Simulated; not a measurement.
# TaAl3, a composed functional: a self-consistent calculation at fixed positions

Program: an electronic-structure code (development build), plane waves with its own PAW datasets. The cell is disordered. It was generated, and needn't be a real material.

## Input

Lengths are in Å, energies in eV and positions fractional. Keys for the starting density, mixing and convergence are left out.

```yaml
crystal:
  lattice:
    - [4.612581, -0.252216, 0.148739]
    - [-0.471683, 3.954787, 0.461709]
    - [0.185715, 0.429948, 3.630924]
  atoms:
    - { symbol: Ta, position: [0.740356, 0.459788, 0.648771] }
    - { symbol: Al, position: [0.974167, 0.931802, 0.010567] }
    - { symbol: Al, position: [0.227415, 0.239088, 0.409335] }
    - { symbol: Al, position: [0.453462, 0.81008, 0.057039] }
kpoints:
  mp_grid: { grid: [4, 5, 5], shift: [0.5, 0.0, 0.5] }
magnetization:
  spin_polarized: false
scf:
  occupations: { method: fermi_dirac }
  lower_state_search: "off"
hamiltonian:
  pseudopotentials: { kind: paw }
  xc: { exchange: { rpw86: 0.17, pbe: 0.83 }, correlation: vwn5 }
basis:
  ecutwfc: 420
```

## Result

- Free energy: -11684.9173 eV per cell, -2921.2293 eV per atom (its zero depends on the PAW datasets)
- Energy extrapolated to zero smearing: -11684.8834 eV per cell
- Valence electrons: 22
- k-points at the start of the run: 50
- Spin: not polarised

Electrons near each atom are the smooth valence density's integral over a sphere (radii in Å: Ta 1.40, Al 1.40). The spheres may overlap, only waves up to 11 Å⁻¹ are summed, and the values aren't ionic charges.

| Atom | Electrons |
|---|---|
| Ta 1 | 11.32 |
| Al 2 | 2.83 |
| Al 3 | 2.57 |
| Al 4 | 2.61 |

Long-wave Fourier components of the smooth valence density, as its integral over the cell times exp(-iG·r), in electrons:

| h k l | d, Å | Re | Im |
|---|---|---|---|
| 1 0 0 | 4.524 | -0.29 | 7.75 |
| 0 1 0 | 3.836 | -6.58 | -1.71 |
| 0 0 1 | 3.543 | -3.60 | 5.43 |
| 1 -1 0 | 3.246 | -0.30 | -6.59 |
| 0 1 1 | 2.986 | 5.78 | -3.05 |
| 1 0 1 | 2.965 | -5.30 | -3.62 |
| 1 1 0 | 2.685 | 1.71 | -5.62 |
| 1 0 -1 | 2.642 | 4.87 | -2.84 |
| 1 -1 -1 | 2.549 | -3.69 | 4.08 |
| 1 1 1 | 2.439 | 2.98 | 4.00 |
| 0 1 -1 | 2.337 | 1.79 | 4.38 |
| 1 -1 1 | 2.263 | 3.82 | 1.78 |
| 2 0 0 | 2.262 | -4.26 | -0.54 |
| 2 -1 0 | 2.134 | 3.59 | -0.35 |

This state isn't known to be the ground state.
